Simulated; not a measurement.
# Tl4S4, PBE: a self-consistent calculation at fixed positions

Program: an electronic-structure code (development build), plane waves with its own PAW datasets. The cell matches entry 1538054 of the Crystallography Open Database, at 1.027 times its volume per atom.

## Input

Lengths are in Å, energies in eV and positions fractional. Keys for the starting density, mixing and convergence are left out.

```yaml
crystal:
  lattice:
    - [-3.92801, 3.92801, 3.430576]
    - [3.92801, -3.92801, 3.430576]
    - [3.92801, 3.92801, -3.430576]
  atoms:
    - { symbol: Tl, position: [0.75, 0.25, 0.5] }
    - { symbol: Tl, position: [0.25, 0.75, 0.5] }
    - { symbol: Tl, position: [0.25, 0.25, 0.0] }
    - { symbol: Tl, position: [0.75, 0.75, 0.0] }
    - { symbol: S, position: [0.679, 0.179, 0.858] }
    - { symbol: S, position: [0.179, 0.321, 0.5] }
    - { symbol: S, position: [0.321, 0.821, 0.142] }
    - { symbol: S, position: [0.821, 0.679, 0.5] }
kpoints:
  mp_grid: { grid: [4, 4, 3], shift: [0.5, 0.5, 0.5] }
magnetization:
  spin_polarized: false
scf:
  occupations: { method: fermi_dirac }
  lower_state_search: "off"
hamiltonian:
  pseudopotentials: { kind: paw }
  xc: pbe
basis:
  ecutwfc: 420
```

## Result

- Free energy: -49386.4462 eV per cell, -6173.3058 eV per atom (its zero depends on the PAW datasets)
- Energy extrapolated to zero smearing: -49386.4418 eV per cell
- Valence electrons: 76
- k-points at the start of the run: 16
- Spin: not polarised

Electrons near each atom are the smooth valence density's integral over a sphere (radii in Å: Tl 1.40, S 1.32). The spheres may overlap, only waves up to 11 Å⁻¹ are summed, and the values aren't ionic charges.

| Atom | Electrons |
|---|---|
| Tl 1 | 11.26 |
| Tl 2 | 11.26 |
| Tl 3 | 11.15 |
| Tl 4 | 11.15 |
| S 5 | 5.17 |
| S 6 | 5.17 |
| S 7 | 5.17 |
| S 8 | 5.17 |

Long-wave Fourier components of the smooth valence density, as its integral over the cell times exp(-iG·r), in electrons:

| h k l | d, Å | Re | Im |
|---|---|---|---|
| 0 0 1 | 5.555 | -3.47 | 0.00 |
| 1 -1 0 | 5.555 | -3.47 | 0.00 |
| 1 -1 1 | 3.928 | 25.5 | 0.00 |
| 1 -1 -1 | 3.928 | 25.5 | 0.00 |
| 1 1 -1 | 3.431 | -18.2 | 0.00 |
| 0 1 1 | 3.127 | 7.94 | 0.00 |
| 0 1 -2 | 3.127 | -7.94 | 0.00 |
| 1 0 1 | 3.127 | -7.94 | 0.00 |
| 1 0 -2 | 3.127 | 7.94 | 0.00 |
| 1 -2 0 | 3.127 | -7.94 | 0.00 |
| 1 -2 1 | 3.127 | 7.94 | 0.00 |
| 2 -1 0 | 3.127 | 7.94 | 0.00 |
| 2 -1 -1 | 3.127 | -7.94 | 0.00 |
| 0 2 -1 | 2.919 | -1.92 | 0.00 |

This state isn't known to be the ground state.
